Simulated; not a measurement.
# Li2Se, PBEsol: a self-consistent calculation at fixed positions

Program: an electronic-structure code (development build), plane waves with its own PAW datasets. The cell is strained, with displaced atoms. It was generated, and needn't be a real material.

## Input

Lengths are in Å, energies in eV and positions fractional. Keys for the starting density, mixing and convergence are left out.

```yaml
crystal:
  lattice:
    - [-0.088548, 2.993178, 2.97235]
    - [2.896071, -0.096459, 2.98026]
    - [2.87363, 2.978646, -0.074017]
  atoms:
    - { symbol: Li, position: [0.249464, 0.211944, 0.270403] }
    - { symbol: Li, position: [0.731876, 0.689202, 0.77069] }
    - { symbol: Se, position: [0.014651, 0.973056, 0.031138] }
kpoints:
  mp_grid: { grid: [5, 5, 5], shift: [0.0, 0.0, 0.5] }
magnetization:
  spin_polarized: false
scf:
  occupations: { method: fermi_dirac }
  lower_state_search: "off"
hamiltonian:
  pseudopotentials: { kind: paw }
  xc: pbesol
basis:
  ecutwfc: 420
```

## Result

- Free energy: -5833.8833 eV per cell, -1944.6278 eV per atom (its zero depends on the PAW datasets)
- Energy extrapolated to zero smearing: -5833.8833 eV per cell
- Valence electrons: 22
- k-points at the start of the run: 63
- Spin: not polarised

Electrons near each atom are the smooth valence density's integral over a sphere (radii in Å: Li 1.40, Se 1.40). The spheres may overlap, only waves up to 11 Å⁻¹ are summed, and the values aren't ionic charges.

| Atom | Electrons |
|---|---|
| Li 1 | 2.84 |
| Li 2 | 2.79 |
| Se 3 | 15.15 |

Long-wave Fourier components of the smooth valence density, as its integral over the cell times exp(-iG·r), in electrons:

| h k l | d, Å | Re | Im |
|---|---|---|---|
| 0 1 0 | 3.501 | 11.6 | 1.93 |
| 1 0 0 | 3.491 | 11.7 | -1.13 |
| 0 0 1 | 3.466 | 11.7 | -2.33 |
| 1 1 1 | 3.354 | 12.1 | -1.29 |
| 1 0 1 | 3.032 | 6.87 | -2.88 |
| 1 1 0 | 3.012 | 7.52 | -0.49 |
| 0 1 1 | 2.927 | 7.17 | -0.95 |
| 0 1 -1 | 2.167 | 10.6 | 4.30 |
| 1 -1 0 | 2.147 | 11.0 | -2.91 |
| 1 0 -1 | 2.124 | 11.2 | 1.42 |
| 2 1 1 | 2.108 | 10.8 | -0.80 |
| 1 2 1 | 2.075 | 10.5 | 1.98 |
| 1 1 2 | 2.067 | 10.6 | -2.12 |
| 1 -1 1 | 1.851 | 6.40 | -3.18 |

This state isn't known to be the ground state.
